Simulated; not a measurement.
# KMgF3, PBE: a self-consistent calculation at fixed positions

Program: an electronic-structure code (development build), plane waves with its own PAW datasets. The cell matches entry 9006363 of the Crystallography Open Database, at 1.038 times its volume per atom.

## Input

Lengths are in Å, energies in eV and positions fractional. Keys for the starting density, mixing and convergence are left out.

```yaml
crystal:
  lattice:
    - [4.036028, 0.0, 0.0]
    - [0.0, 4.036028, 0.0]
    - [0.0, 0.0, 4.036028]
  atoms:
    - { symbol: K, position: [0.5, 0.5, 0.5] }
    - { symbol: Mg, position: [0.0, 0.0, 0.0] }
    - { symbol: F, position: [0.5, 0.0, 0.0] }
    - { symbol: F, position: [0.0, 0.5, 0.0] }
    - { symbol: F, position: [0.0, 0.0, 0.5] }
kpoints:
  mp_grid: { grid: [5, 5, 5], shift: [0.5, 0.5, 0.5] }
magnetization:
  spin_polarized: false
scf:
  occupations: { method: fermi_dirac }
  lower_state_search: "off"
hamiltonian:
  pseudopotentials: { kind: paw }
  xc: pbe
basis:
  ecutwfc: 420
```

## Result

- Free energy: -5894.7353 eV per cell, -1178.9471 eV per atom (its zero depends on the PAW datasets)
- Energy extrapolated to zero smearing: -5894.7353 eV per cell
- Valence electrons: 40
- k-points at the start of the run: 10
- Spin: not polarised

Electrons near each atom are the smooth valence density's integral over a sphere (radii in Å: K 1.40, Mg 1.40, F 0.96). The spheres may overlap, only waves up to 11 Å⁻¹ are summed, and the values aren't ionic charges.

| Atom | Electrons |
|---|---|
| K 1 | 7.83 |
| Mg 2 | 9.71 |
| F 3 | 6.75 |
| F 4 | 6.75 |
| F 5 | 6.75 |

Long-wave Fourier components of the smooth valence density, as its integral over the cell times exp(-iG·r), in electrons:

| h k l | d, Å | Re | Im |
|---|---|---|---|
| 0 0 1 | 4.036 | 7.82 | 0.00 |
| 0 1 0 | 4.036 | 7.82 | 0.00 |
| 1 0 0 | 4.036 | 7.82 | 0.00 |
| 0 1 1 | 2.854 | 6.35 | 0.00 |
| 0 1 -1 | 2.854 | 6.35 | 0.00 |
| 1 0 1 | 2.854 | 6.35 | 0.00 |
| 1 0 -1 | 2.854 | 6.35 | 0.00 |
| 1 1 0 | 2.854 | 6.35 | 0.00 |
| 1 -1 0 | 2.854 | 6.35 | 0.00 |
| 1 1 1 | 2.330 | -11.5 | 0.00 |
| 1 1 -1 | 2.330 | -11.5 | 0.00 |
| 1 -1 1 | 2.330 | -11.5 | 0.00 |
| 1 -1 -1 | 2.330 | -11.5 | 0.00 |
| 0 0 2 | 2.018 | 21.0 | 0.00 |

This state isn't known to be the ground state.
